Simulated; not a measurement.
# Se4Sb2Hg2, PBE: a self-consistent calculation at fixed positions

Program: an electronic-structure code (development build), plane waves with its own PAW datasets. The cell is a known structure type with other elements put in, at an estimated volume. It was generated, and needn't be a real material.

## Input

Lengths are in Å, energies in eV and positions fractional. Keys for the starting density, mixing and convergence are left out.

```yaml
crystal:
  lattice:
    - [4.085628, 0.0, 0.0]
    - [0.0, 4.398403, 0.0]
    - [0.0, 0.0, 11.729075]
  atoms:
    - { symbol: Se, position: [0.0, 0.5, 0.272] }
    - { symbol: Se, position: [0.5, 0.5, 0.772] }
    - { symbol: Se, position: [0.0, 0.5, 0.728] }
    - { symbol: Se, position: [0.5, 0.5, 0.228] }
    - { symbol: Sb, position: [0.0, 0.0, 0.0] }
    - { symbol: Sb, position: [0.5, 0.0, 0.5] }
    - { symbol: Hg, position: [0.5, 0.5, 0.0] }
    - { symbol: Hg, position: [0.0, 0.5, 0.5] }
kpoints:
  mp_grid: { grid: [5, 4, 2], shift: [0.5, 0.5, 0.5] }
magnetization:
  spin_polarized: false
scf:
  occupations: { method: fermi_dirac }
  lower_state_search: "off"
hamiltonian:
  pseudopotentials: { kind: paw }
  xc: pbe
basis:
  ecutwfc: 420
```

## Result

- Free energy: -62464.6560 eV per cell, -7808.0820 eV per atom (its zero depends on the PAW datasets)
- Energy extrapolated to zero smearing: -62464.5356 eV per cell
- Valence electrons: 134
- k-points at the start of the run: 6
- Spin: not polarised

Electrons near each atom are the smooth valence density's integral over a sphere (radii in Å: Se 1.40, Sb 1.40, Hg 1.40). The spheres may overlap, only waves up to 11 Å⁻¹ are summed, and the values aren't ionic charges.

| Atom | Electrons |
|---|---|
| Se 1 | 15.62 |
| Se 2 | 15.62 |
| Se 3 | 15.62 |
| Se 4 | 15.62 |
| Sb 5 | 12.91 |
| Sb 6 | 12.91 |
| Hg 7 | 18.65 |
| Hg 8 | 18.65 |

Long-wave Fourier components of the smooth valence density, as its integral over the cell times exp(-iG·r), in electrons:

| h k l | d, Å | Re | Im |
|---|---|---|---|
| 0 0 2 | 5.864 | 5.57 | 0.00 |
| 0 1 0 | 4.398 | -61.2 | 0.00 |
| 1 0 1 | 3.858 | -15.4 | 0.00 |
| 1 0 -1 | 3.858 | -15.4 | 0.00 |
| 0 1 2 | 3.519 | 37.5 | 0.00 |
| 0 1 -2 | 3.519 | 37.5 | 0.00 |
| 0 0 4 | 2.932 | 78.2 | 0.00 |
| 1 1 1 | 2.901 | 47.2 | 0.00 |
| 1 1 -1 | 2.901 | 47.2 | 0.00 |
| 1 -1 1 | 2.901 | 47.2 | 0.00 |
| 1 -1 -1 | 2.901 | 47.2 | 0.00 |
| 1 0 3 | 2.825 | 9.93 | 0.00 |
| 1 0 -3 | 2.825 | 9.93 | 0.00 |
| 0 1 4 | 2.440 | -37.4 | 0.00 |

This state isn't known to be the ground state.
